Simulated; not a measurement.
# Ni2NbAg, PBE: a self-consistent calculation at fixed positions

Program: an electronic-structure code (development build), plane waves with its own PAW datasets. The cell is a known structure type with other elements put in, then strained and with its atoms displaced. It was generated, and needn't be a real material.

## Input

Lengths are in Å, energies in eV and positions fractional. Keys for the starting density, mixing and convergence are left out.

```yaml
crystal:
  lattice:
    - [-0.061387, 2.885015, 2.946817]
    - [2.803415, -0.022623, 2.908053]
    - [2.866893, 2.909729, -0.086101]
  atoms:
    - { symbol: Ni, position: [0.275029, 0.213743, 0.293887] }
    - { symbol: Ni, position: [0.790528, 0.754676, 0.757411] }
    - { symbol: Nb, position: [0.012355, 0.076456, 0.970155] }
    - { symbol: Ag, position: [0.454874, 0.471218, 0.531792] }
kpoints:
  mp_grid: { grid: [5, 5, 5], shift: [0.0, 0.0, 0.5] }
magnetization:
  spin_polarized: false
scf:
  occupations: { method: cold, width: 0.0291 }
  lower_state_search: "off"
hamiltonian:
  pseudopotentials: { kind: paw }
  xc: pbe
basis:
  ecutwfc: 420
```

## Result

- Free energy: -23819.8040 eV per cell, -5954.9510 eV per atom (its zero depends on the PAW datasets)
- Energy extrapolated to zero smearing: -23819.8040 eV per cell
- Valence electrons: 68
- k-points at the start of the run: 63
- Spin: not polarised

Electrons near each atom are the smooth valence density's integral over a sphere (radii in Å: Ni 1.38, Nb 1.40, Ag 1.40). The spheres may overlap, only waves up to 11 Å⁻¹ are summed, and the values aren't ionic charges.

| Atom | Electrons |
|---|---|
| Ni 1 | 18.34 |
| Ni 2 | 18.35 |
| Nb 3 | 11.82 |
| Ag 4 | 18.85 |

Long-wave Fourier components of the smooth valence density, as its integral over the cell times exp(-iG·r), in electrons:

| h k l | d, Å | Re | Im |
|---|---|---|---|
| 0 0 1 | 3.431 | -9.11 | 4.73 |
| 1 0 0 | 3.393 | -4.06 | -4.72 |
| 0 1 0 | 3.333 | -2.94 | -5.60 |
| 1 1 1 | 3.300 | -7.71 | -5.77 |
| 1 1 0 | 2.968 | -9.73 | 4.87 |
| 1 0 1 | 2.908 | -6.23 | 11.4 |
| 0 1 1 | 2.864 | -8.30 | -0.44 |
| 1 0 -1 | 2.107 | 33.3 | 2.10 |
| 0 1 -1 | 2.094 | 31.7 | 6.22 |
| 2 1 1 | 2.061 | 29.8 | -6.91 |
| 1 1 2 | 2.041 | 31.6 | -8.99 |
| 1 -1 0 | 2.040 | 32.3 | -4.00 |
| 1 2 1 | 2.018 | 30.4 | -2.67 |
| 1 1 -1 | 1.810 | 2.08 | -6.13 |

This state isn't known to be the ground state.
